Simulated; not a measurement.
# Cl6Nb2LiTb, PBE +U: a self-consistent calculation at fixed positions

Program: an electronic-structure code (development build), plane waves with its own PAW datasets. The cell is a known structure type with other elements put in, at an estimated volume. It was generated, and needn't be a real material.

## Input

Lengths are in Å, energies in eV and positions fractional. Keys for the starting density, mixing and convergence are left out.

```yaml
crystal:
  lattice:
    - [0.0, 4.91203289, 4.91203289]
    - [4.91203289, 0.0, 4.91203289]
    - [4.91203289, 4.91203289, 0.0]
  atoms:
    - { symbol: Cl, position: [0.75, 0.25, 0.25] }
    - { symbol: Cl, position: [0.25, 0.75, 0.25] }
    - { symbol: Cl, position: [0.25, 0.75, 0.75] }
    - { symbol: Cl, position: [0.75, 0.25, 0.75] }
    - { symbol: Cl, position: [0.25, 0.25, 0.75] }
    - { symbol: Cl, position: [0.75, 0.75, 0.25] }
    - { symbol: Nb, position: [0.25, 0.25, 0.25], spin: 1.0 }
    - { symbol: Nb, position: [0.75, 0.75, 0.75], spin: -1.0 }
    - { symbol: Li, position: [0.5, 0.5, 0.5] }
    - { symbol: Tb, position: [0.0, 0.0, 0.0], spin: 6.0 }
kpoints:
  mp_grid: { grid: [3, 3, 3], shift: [0.0, 0.0, 0.0] }
magnetization:
  spin_polarized: true
scf:
  occupations: { method: cold, width: 0.0101 }
hamiltonian:
  pseudopotentials: { kind: paw }
  xc: pbe
  hubbard:
    projectors: all-electron-ortho-atomic
    sites: [{ species: Tb, l: f, u_eff: 3.95 }]
basis:
  ecutwfc: 420
```

## Result

- Free energy: -25734.1390 eV per cell, -2573.4139 eV per atom (its zero depends on the PAW datasets)
- Energy extrapolated to zero smearing: -25734.1391 eV per cell
- Valence electrons: 90
- k-points at the start of the run: 14 (the crystal's symmetry wasn't imposed)
- Spin: collinear
- Total spin moment of the cell: about 6.0 μB

Electrons near each atom are the smooth valence density's integral over a sphere (radii in Å: Cl 1.28, Nb 1.40, Li 1.40, Tb 1.40). The spheres may overlap, only waves up to 11 Å⁻¹ are summed, and the values aren't ionic charges. The spin moments are the program's own, from other spheres that don't overlap.

| Atom | Electrons | Spin moment, μB |
|---|---|---|
| Cl 1 | 6.28 | 0.00 |
| Cl 2 | 6.29 | 0.01 |
| Cl 3 | 6.29 | 0.00 |
| Cl 4 | 6.29 | 0.00 |
| Cl 5 | 6.29 | 0.00 |
| Cl 6 | 6.29 | 0.00 |
| Nb 7 | 11.00 | 3.23 |
| Nb 8 | 11.00 | -3.24 |
| Li 9 | 2.86 | 0.00 |
| Tb 10 | 17.11 | 5.89 |

Eigenvalues of the Hubbard occupation matrices (spin up; spin down):

- Tb 10 4f: 1.00 1.00 1.00 1.00 1.00 1.00 1.00; 0.01 0.01 0.01 0.03 0.03 0.03 1.00

Long-wave Fourier components of the smooth valence density, as its integral over the cell times exp(-iG·r), in electrons:

| h k l | d, Å | Re | Im |
|---|---|---|---|
| 0 0 1 | 5.672 | 13.5 | 0.00 |
| 0 1 0 | 5.672 | 13.5 | -0.01 |
| 1 0 0 | 5.672 | 13.5 | 0.00 |
| 1 1 1 | 5.672 | 13.5 | -0.01 |
| 0 1 1 | 4.912 | 8.70 | 0.00 |
| 1 0 1 | 4.912 | 8.69 | 0.00 |
| 1 1 0 | 4.912 | 8.69 | 0.00 |
| 0 1 -1 | 3.473 | 22.0 | 0.00 |
| 1 0 -1 | 3.473 | 21.9 | 0.00 |
| 1 1 2 | 3.473 | 21.9 | 0.00 |
| 1 -1 0 | 3.473 | 22.0 | 0.00 |
| 1 2 1 | 3.473 | 22.0 | 0.00 |
| 2 1 1 | 3.473 | 22.0 | 0.00 |
| 0 1 2 | 2.962 | 9.58 | -0.02 |

This state isn't known to be the ground state. An open f shell has many self-consistent states, and a run often ends in a higher one.
